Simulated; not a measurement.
# Hf2Pt2, PBE: a self-consistent calculation at fixed positions

Program: an electronic-structure code (development build), plane waves with its own PAW datasets. The cell is strained, with displaced atoms. It was generated, and needn't be a real material.

## Input

Lengths are in Å, energies in eV and positions fractional. Keys for the starting density, mixing and convergence are left out.

```yaml
crystal:
  lattice:
    - [6.40518, 0.020605, 0.009972]
    - [0.010303, 3.204458, -0.00055]
    - [0.004986, -0.00055, 3.205586]
  atoms:
    - { symbol: Hf, position: [0.99304, 0.016951, 0.967637] }
    - { symbol: Hf, position: [0.485591, 0.990623, 0.063813] }
    - { symbol: Pt, position: [0.251689, 0.470499, 0.484275] }
    - { symbol: Pt, position: [0.742502, 0.478268, 0.498221] }
kpoints:
  mp_grid: { grid: [3, 6, 6], shift: [0.0, 0.5, 0.0] }
magnetization:
  spin_polarized: false
scf:
  occupations: { method: fermi_dirac }
  lower_state_search: "off"
hamiltonian:
  pseudopotentials: { kind: paw }
  xc: pbe
basis:
  ecutwfc: 420
```

## Result

- Free energy: -56491.5661 eV per cell, -14122.8915 eV per atom (its zero depends on the PAW datasets)
- Energy extrapolated to zero smearing: -56491.5095 eV per cell
- Valence electrons: 88
- k-points at the start of the run: 54
- Spin: not polarised

Electrons near each atom are the smooth valence density's integral over a sphere (radii in Å: Hf 1.40, Pt 1.40). The spheres may overlap, only waves up to 11 Å⁻¹ are summed, and the values aren't ionic charges.

| Atom | Electrons |
|---|---|
| Hf 1 | 24.23 |
| Hf 2 | 24.35 |
| Pt 3 | 17.39 |
| Pt 4 | 17.31 |

Long-wave Fourier components of the smooth valence density, as its integral over the cell times exp(-iG·r), in electrons:

| h k l | d, Å | Re | Im |
|---|---|---|---|
| 1 0 0 | 6.405 | -0.85 | -1.11 |
| 0 0 1 | 3.206 | 11.5 | -4.74 |
| 0 1 0 | 3.204 | 13.4 | -4.61 |
| 2 0 0 | 3.203 | 12.9 | 4.04 |
| 1 1 0 | 2.873 | 0.22 | -3.57 |
| 1 0 1 | 2.870 | -0.03 | 9.26 |
| 1 0 -1 | 2.863 | 3.31 | -10.7 |
| 1 -1 0 | 2.858 | 0.90 | 1.83 |
| 2 1 0 | 2.272 | 42.6 | 6.10 |
| 2 0 1 | 2.269 | 42.3 | 2.37 |
| 0 1 -1 | 2.267 | 41.0 | 3.57 |
| 0 1 1 | 2.266 | 41.9 | 0.03 |
| 2 0 -1 | 2.262 | 40.7 | 5.70 |
| 2 -1 0 | 2.258 | 42.5 | 2.41 |

This state isn't known to be the ground state.
